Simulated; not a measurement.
# HgO2K2, r2SCAN: a self-consistent calculation at fixed positions

Program: an electronic-structure code (development build), plane waves with its own PAW datasets. The cell is strained, with displaced atoms. It was generated, and needn't be a real material.

## Input

Lengths are in Å, energies in eV and positions fractional. Keys for the starting density, mixing and convergence are left out.

```yaml
crystal:
  lattice:
    - [-0.003533, 3.88904, -0.000402]
    - [3.873584, -0.003533, 0.016685]
    - [1.905287, 1.943471, -6.803358]
  atoms:
    - { symbol: Hg, position: [0.984551, 0.998938, 0.001297] }
    - { symbol: O, position: [0.144647, 0.148804, 0.721345] }
    - { symbol: O, position: [0.857943, 0.86324, 0.283157] }
    - { symbol: K, position: [0.327039, 0.33818, 0.335602] }
    - { symbol: K, position: [0.669343, 0.66572, 0.657] }
kpoints:
  mp_grid: { grid: [5, 5, 3], shift: [0.5, 0.0, 0.0] }
magnetization:
  spin_polarized: false
scf:
  occupations: { method: fermi_dirac }
  lower_state_search: "off"
hamiltonian:
  pseudopotentials: { kind: paw }
  xc: r2scan
basis:
  ecutwfc: 500
```

## Result

- Free energy: -18050.6392 eV per cell, -3610.1278 eV per atom (its zero depends on the PAW datasets)
- Energy extrapolated to zero smearing: -18050.6392 eV per cell
- Valence electrons: 50
- k-points at the start of the run: 38
- Spin: not polarised

Electrons near each atom are the smooth valence density's integral over a sphere (radii in Å: Hg 1.40, O 0.95, K 1.40). The spheres may overlap, only waves up to 11 Å⁻¹ are summed, and the values aren't ionic charges.

| Atom | Electrons |
|---|---|
| Hg 1 | 19.04 |
| O 2 | 5.67 |
| O 3 | 5.67 |
| K 4 | 7.89 |
| K 5 | 7.89 |

Long-wave Fourier components of the smooth valence density, as the integral over the cell of the density times exp(-iG·r), in electrons:

| h k l | d, Å | Re | Im |
|---|---|---|---|
| 0 0 1 | 6.811 | 7.38 | -0.30 |
| 1 0 1 | 3.740 | 15.2 | 0.94 |
| 1 0 0 | 3.739 | 15.1 | 1.30 |
| 0 1 0 | 3.734 | 14.7 | -0.06 |
| 0 1 1 | 3.717 | 15.7 | -0.43 |
| 0 0 2 | 3.406 | -0.51 | -0.19 |
| 0 1 -1 | 2.960 | 14.3 | 0.02 |
| 1 0 2 | 2.954 | 14.3 | 1.86 |
| 1 0 -1 | 2.954 | 14.2 | 1.13 |
| 0 1 2 | 2.934 | 14.3 | 0.74 |
| 1 -1 0 | 2.747 | 29.2 | 1.51 |
| 1 1 1 | 2.742 | 29.1 | 0.80 |
| 1 -1 1 | 2.553 | 4.87 | 0.65 |
| 1 1 0 | 2.549 | 4.41 | 1.19 |

This state isn't known to be the ground state.
